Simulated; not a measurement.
# Fe4As8, a composed functional: a self-consistent calculation at fixed positions

Program: an electronic-structure code (development build), plane waves with its own PAW datasets. The cell is strained, with displaced atoms. It was generated, and needn't be a real material.

## Input

Lengths are in Å, energies in eV and positions fractional. Keys for the starting density, mixing and convergence are left out.

```yaml
crystal:
  lattice:
    - [5.292625, 0.184726, 0.045748]
    - [0.233454, 6.196467, 3.006621]
    - [0.049745, 0.091894, 5.822391]
  atoms:
    - { symbol: Fe, position: [0.988102, 0.000785, 0.995836] }
    - { symbol: Fe, position: [0.015427, 0.960837, 0.513857] }
    - { symbol: Fe, position: [0.491137, 0.481556, 0.027102] }
    - { symbol: Fe, position: [0.498507, 0.49936, 0.495912] }
    - { symbol: As, position: [0.167852, 0.350922, 0.323628] }
    - { symbol: As, position: [0.177484, 0.365585, 0.800128] }
    - { symbol: As, position: [0.795142, 0.645886, 0.183282] }
    - { symbol: As, position: [0.849569, 0.640027, 0.647549] }
    - { symbol: As, position: [0.666363, 0.153685, 0.189079] }
    - { symbol: As, position: [0.69304, 0.142754, 0.69452] }
    - { symbol: As, position: [0.325572, 0.839136, 0.33996] }
    - { symbol: As, position: [0.28558, 0.871098, 0.826267] }
kpoints:
  mp_grid: { grid: [4, 3, 4], shift: [0.0, 0.0, 0.0] }
magnetization:
  spin_polarized: false
scf:
  occupations: { method: fermi_dirac }
  lower_state_search: "off"
hamiltonian:
  pseudopotentials: { kind: paw }
  xc: { exchange: rpbe, correlation: vwn5 }
basis:
  ecutwfc: 420
```

## Result

- Free energy: -57245.0649 eV per cell, -4770.4221 eV per atom (its zero depends on the PAW datasets)
- Energy extrapolated to zero smearing: -57244.9842 eV per cell
- Valence electrons: 184
- k-points at the start of the run: 26
- Spin: not polarised

Electrons near each atom are the smooth valence density's integral over a sphere (radii in Å: Fe 1.40, As 1.40). The spheres may overlap, only waves up to 11 Å⁻¹ are summed, and the values aren't ionic charges.

| Atom | Electrons |
|---|---|
| Fe 1 | 16.32 |
| Fe 2 | 16.45 |
| Fe 3 | 16.13 |
| Fe 4 | 16.34 |
| As 5 | 14.16 |
| As 6 | 14.29 |
| As 7 | 14.25 |
| As 8 | 14.33 |
| As 9 | 14.28 |
| As 10 | 14.27 |
| As 11 | 14.37 |
| As 12 | 14.42 |

Long-wave Fourier components of the smooth valence density, as its integral over the cell times exp(-iG·r), in electrons:

| h k l | d, Å | Re | Im |
|---|---|---|---|
| 0 1 0 | 6.137 | -1.50 | 1.47 |
| 0 1 1 | 5.322 | 4.95 | -0.80 |
| 1 0 0 | 5.283 | 3.35 | -2.06 |
| 0 0 1 | 5.198 | -4.92 | -1.19 |
| 1 1 0 | 4.146 | 30.5 | 5.70 |
| 1 -1 0 | 3.875 | 26.0 | -5.74 |
| 1 1 1 | 3.834 | -0.64 | 2.44 |
| 1 0 -1 | 3.733 | -6.33 | -7.70 |
| 1 0 1 | 3.678 | 1.31 | 11.9 |
| 1 -1 -1 | 3.670 | 0.07 | 6.71 |
| 0 2 1 | 3.396 | 0.87 | 3.49 |
| 0 1 -1 | 3.300 | 2.09 | -11.8 |
| 0 2 0 | 3.069 | 25.3 | 8.15 |
| 1 2 1 | 2.946 | 3.02 | -3.13 |

This state isn't known to be the ground state.
